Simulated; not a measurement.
# Rb2KF5V, r2SCAN: a self-consistent calculation at fixed positions

Program: an electronic-structure code (development build), plane waves with its own PAW datasets. The cell is a crystal's, with a point defect. It was generated, and needn't be a real material.

## Input

Lengths are in Å, energies in eV and positions fractional. Keys for the starting density, mixing and convergence are left out.

```yaml
crystal:
  lattice:
    - [-0.000671, 4.388209, 4.378454]
    - [4.358705, 0.007897, 4.369886]
    - [4.358181, 4.379116, 0.008421]
  atoms:
    - { symbol: Rb, position: [0.233066, 0.237613, 0.270871] }
    - { symbol: Rb, position: [0.753237, 0.77422, 0.714133] }
    - { symbol: K, position: [0.486322, 0.507885, 0.528233] }
    - { symbol: F, position: [0.745644, 0.238328, 0.265076] }
    - { symbol: F, position: [0.234959, 0.791302, 0.188717] }
    - { symbol: F, position: [0.271999, 0.792905, 0.736124] }
    - { symbol: F, position: [0.767096, 0.219229, 0.792027] }
    - { symbol: F, position: [0.217044, 0.223876, 0.812853] }
    - { symbol: V, position: [0.998656, 0.011736, 0.995652] }
kpoints:
  mp_grid: { grid: [4, 4, 4], shift: [0.5, 0.5, 0.0] }
magnetization:
  spin_polarized: false
scf:
  occupations: { method: fermi_dirac }
  lower_state_search: "off"
hamiltonian:
  pseudopotentials: { kind: paw }
  xc: r2scan
basis:
  ecutwfc: 500
```

## Result

- Free energy: -15073.0128 eV per cell, -1674.7792 eV per atom (its zero depends on the PAW datasets)
- Energy extrapolated to zero smearing: -15072.8730 eV per cell
- Valence electrons: 75
- k-points at the start of the run: 32
- Spin: not polarised

Electrons near each atom are the smooth valence density's integral over a sphere (radii in Å: Rb 1.40, K 1.40, F 0.96, V 1.40). The spheres may overlap, only waves up to 11 Å⁻¹ are summed, and the values aren't ionic charges.

| Atom | Electrons |
|---|---|
| Rb 1 | 7.46 |
| Rb 2 | 7.46 |
| K 3 | 8.05 |
| F 4 | 6.72 |
| F 5 | 6.76 |
| F 6 | 6.75 |
| F 7 | 6.76 |
| F 8 | 6.77 |
| V 9 | 12.63 |

Long-wave Fourier components of the smooth valence density, as its integral over the cell times exp(-iG·r), in electrons:

| h k l | d, Å | Re | Im |
|---|---|---|---|
| 1 0 0 | 5.052 | 6.05 | -6.81 |
| 1 1 1 | 5.051 | 8.22 | -6.28 |
| 0 1 0 | 5.039 | 11.3 | -7.20 |
| 0 0 1 | 5.038 | 6.87 | 7.64 |
| 1 0 1 | 4.380 | 12.4 | -3.96 |
| 1 1 0 | 4.370 | 23.8 | -5.11 |
| 0 1 1 | 4.359 | 10.8 | -1.86 |
| 2 1 1 | 3.099 | 16.7 | -3.14 |
| 1 -1 0 | 3.090 | 6.09 | 1.51 |
| 1 1 2 | 3.089 | 6.12 | -2.21 |
| 0 1 -1 | 3.087 | 18.2 | -3.97 |
| 1 0 -1 | 3.086 | 17.0 | -2.15 |
| 1 2 1 | 3.086 | 17.4 | 0.05 |
| 2 0 1 | 2.642 | -2.25 | -4.88 |

This state isn't known to be the ground state.
